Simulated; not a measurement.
# SbSi, a composed functional: a self-consistent calculation at fixed positions

Program: an electronic-structure code (development build), plane waves with its own PAW datasets. The cell is a known structure type with other elements put in, then strained and with its atoms displaced. It was generated, and needn't be a real material.

## Input

Lengths are in Å, energies in eV and positions fractional. Keys for the starting density, mixing and convergence are left out.

```yaml
crystal:
  lattice:
    - [-0.077488, 2.931979, 2.876827]
    - [2.867123, -0.054916, 2.854254]
    - [2.8196, 2.861884, -0.007393]
  atoms:
    - { symbol: Sb, position: [0.228375, 0.225999, 0.322977] }
    - { symbol: Si, position: [0.946976, 0.088263, 0.993553] }
kpoints:
  mp_grid: { grid: [5, 5, 6], shift: [0.5, 0.5, 0.0] }
magnetization:
  spin_polarized: false
scf:
  occupations: { method: fermi_dirac, width: 0.0291 }
  lower_state_search: "off"
hamiltonian:
  pseudopotentials: { kind: paw }
  xc: { exchange: pbe, correlation: vwn5 }
basis:
  ecutwfc: 420
```

## Result

- Free energy: -7191.0013 eV per cell, -3595.5007 eV per atom (its zero depends on the PAW datasets)
- Energy extrapolated to zero smearing: -7190.9983 eV per cell
- Valence electrons: 19
- k-points at the start of the run: 76
- Spin: not polarised

Electrons near each atom are the smooth valence density's integral over a sphere (radii in Å: Sb 1.40, Si 1.40). The spheres may overlap, only waves up to 11 Å⁻¹ are summed, and the values aren't ionic charges.

| Atom | Electrons |
|---|---|
| Sb 1 | 13.50 |
| Si 2 | 3.69 |

Long-wave Fourier components of the smooth valence density, as its integral over the cell times exp(-iG·r), in electrons:

| h k l | d, Å | Re | Im |
|---|---|---|---|
| 1 0 0 | 3.404 | 2.80 | -9.25 |
| 0 1 0 | 3.368 | 2.68 | -10.4 |
| 0 0 1 | 3.297 | -2.83 | -8.54 |
| 1 1 1 | 3.285 | 3.06 | 9.21 |
| 1 0 1 | 2.922 | -7.31 | 3.16 |
| 0 1 1 | 2.880 | -7.35 | 2.14 |
| 1 1 0 | 2.869 | -7.29 | -2.66 |
| 1 -1 0 | 2.097 | 6.31 | 0.02 |
| 2 1 1 | 2.052 | 6.13 | -0.20 |
| 1 0 -1 | 2.043 | 5.05 | 3.37 |
| 0 1 -1 | 2.042 | 5.01 | 3.38 |
| 1 2 1 | 2.022 | 5.99 | -0.17 |
| 1 1 2 | 2.009 | 4.78 | -3.45 |
| 2 0 1 | 1.782 | 0.85 | 4.86 |

This state isn't known to be the ground state.
